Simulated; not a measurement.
# ZrRb2Cl5Se, a composed functional: a self-consistent calculation at fixed positions

Program: an electronic-structure code (development build), plane waves with its own PAW datasets. The cell is a crystal's, with a point defect. It was generated, and needn't be a real material.

## Input

Lengths are in Å, energies in eV and positions fractional. Keys for the starting density, mixing and convergence are left out.

```yaml
crystal:
  lattice:
    - [0.04188, 5.210553, 5.099972]
    - [5.111139, 0.128936, 5.012916]
    - [5.132726, 5.145085, 0.107349]
  atoms:
    - { symbol: Zr, position: [0.964738, 0.002923, 0.020084] }
    - { symbol: Rb, position: [0.265861, 0.210391, 0.276295] }
    - { symbol: Rb, position: [0.76997, 0.758933, 0.725456] }
    - { symbol: Cl, position: [0.737191, 0.260797, 0.232044] }
    - { symbol: Cl, position: [0.238239, 0.762254, 0.236028] }
    - { symbol: Cl, position: [0.224073, 0.78141, 0.759923] }
    - { symbol: Se, position: [0.782171, 0.24992, 0.729648] }
    - { symbol: Cl, position: [0.251036, 0.243272, 0.739912] }
    - { symbol: Cl, position: [0.774843, 0.762809, 0.195152] }
kpoints:
  mp_grid: { grid: [3, 3, 3], shift: [0.0, 0.5, 0.0] }
magnetization:
  spin_polarized: false
scf:
  occupations: { method: fermi_dirac }
  lower_state_search: "off"
hamiltonian:
  pseudopotentials: { kind: paw }
  xc: { exchange: rpbe, correlation: pbe }
basis:
  ecutwfc: 420
```

## Result

- Free energy: -21643.8946 eV per cell, -2404.8772 eV per atom (its zero depends on the PAW datasets)
- Energy extrapolated to zero smearing: -21643.8111 eV per cell
- Valence electrons: 81
- k-points at the start of the run: 14
- Spin: not polarised

Electrons near each atom are the smooth valence density's integral over a sphere (radii in Å: Zr 1.40, Rb 1.40, Cl 1.28, Se 1.40). The spheres may overlap, only waves up to 11 Å⁻¹ are summed, and the values aren't ionic charges.

| Atom | Electrons |
|---|---|
| Zr 1 | 10.34 |
| Rb 2 | 7.46 |
| Rb 3 | 7.46 |
| Cl 4 | 6.28 |
| Cl 5 | 6.27 |
| Cl 6 | 6.27 |
| Se 7 | 15.00 |
| Cl 8 | 6.21 |
| Cl 9 | 6.40 |

Long-wave Fourier components of the smooth valence density, as its integral over the cell times exp(-iG·r), in electrons:

| h k l | d, Å | Re | Im |
|---|---|---|---|
| 1 1 1 | 5.963 | 12.3 | 9.07 |
| 1 0 0 | 5.899 | 14.2 | 10.0 |
| 0 0 1 | 5.796 | 8.48 | 7.62 |
| 0 1 0 | 5.764 | 13.5 | -8.56 |
| 1 0 1 | 5.110 | -1.20 | 5.56 |
| 0 1 1 | 5.101 | 15.1 | 2.59 |
| 1 1 0 | 5.000 | 15.2 | 0.20 |
| 2 1 1 | 3.644 | 0.74 | 4.40 |
| 1 1 2 | 3.632 | 0.38 | 0.29 |
| 1 -1 0 | 3.588 | 0.71 | -1.34 |
| 1 2 1 | 3.577 | 16.2 | 0.61 |
| 1 0 -1 | 3.564 | 15.5 | -1.07 |
| 0 1 -1 | 3.507 | 0.48 | 4.42 |
| 2 1 2 | 3.120 | 2.79 | -5.99 |

This state isn't known to be the ground state.
